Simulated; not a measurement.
# SnLuZn2, PBE: a self-consistent calculation at fixed positions

Program: an electronic-structure code (development build), plane waves with its own PAW datasets. The cell is a known structure type with other elements put in, then strained and with its atoms displaced. It was generated, and needn't be a real material.

## Input

Lengths are in Å, energies in eV and positions fractional. Keys for the starting density, mixing and convergence are left out.

```yaml
crystal:
  lattice:
    - [-0.021827, 3.209957, 3.14493]
    - [3.332975, 0.013675, 3.109428]
    - [3.363167, 3.204647, -0.016517]
  atoms:
    - { symbol: Sn, position: [0.485026, 0.482559, 0.526122] }
    - { symbol: Lu, position: [0.01573, 0.947122, 0.020965] }
    - { symbol: Zn, position: [0.250295, 0.263799, 0.264987] }
    - { symbol: Zn, position: [0.775436, 0.761856, 0.718614] }
kpoints:
  mp_grid: { grid: [5, 5, 5], shift: [0.0, 0.0, 0.5] }
magnetization:
  spin_polarized: false
scf:
  occupations: { method: fermi_dirac }
  lower_state_search: "off"
hamiltonian:
  pseudopotentials: { kind: paw }
  xc: pbe
basis:
  ecutwfc: 420
```

## Result

- Free energy: -27394.1395 eV per cell, -6848.5349 eV per atom (its zero depends on the PAW datasets)
- Energy extrapolated to zero smearing: -27394.1111 eV per cell
- Valence electrons: 63
- k-points at the start of the run: 63
- Spin: not polarised

Electrons near each atom are the smooth valence density's integral over a sphere (radii in Å: Sn 1.40, Lu 1.40, Zn 1.40). The spheres may overlap, only waves up to 11 Å⁻¹ are summed, and the values aren't ionic charges.

| Atom | Electrons |
|---|---|
| Sn 1 | 12.48 |
| Lu 2 | 23.18 |
| Zn 3 | 11.61 |
| Zn 4 | 11.60 |

Long-wave Fourier components of the smooth valence density, as its integral over the cell times exp(-iG·r), in electrons:

| h k l | d, Å | Re | Im |
|---|---|---|---|
| 1 0 0 | 3.751 | 11.1 | -2.94 |
| 0 0 1 | 3.742 | 6.85 | -1.11 |
| 1 1 1 | 3.718 | 10.9 | 1.44 |
| 0 1 0 | 3.696 | 8.45 | 5.25 |
| 0 1 1 | 3.359 | 9.15 | 3.71 |
| 1 0 1 | 3.200 | 8.49 | -4.19 |
| 1 1 0 | 3.135 | 8.38 | 8.60 |
| 1 1 2 | 2.320 | 34.4 | -2.02 |
| 1 -1 0 | 2.314 | 33.4 | -6.07 |
| 1 0 -1 | 2.310 | 34.0 | 0.23 |
| 1 2 1 | 2.274 | 32.6 | 4.17 |
| 2 1 1 | 2.246 | 33.6 | -1.80 |
| 0 1 -1 | 2.233 | 31.7 | 5.98 |
| 0 1 2 | 2.012 | 11.2 | 2.09 |

This state isn't known to be the ground state.
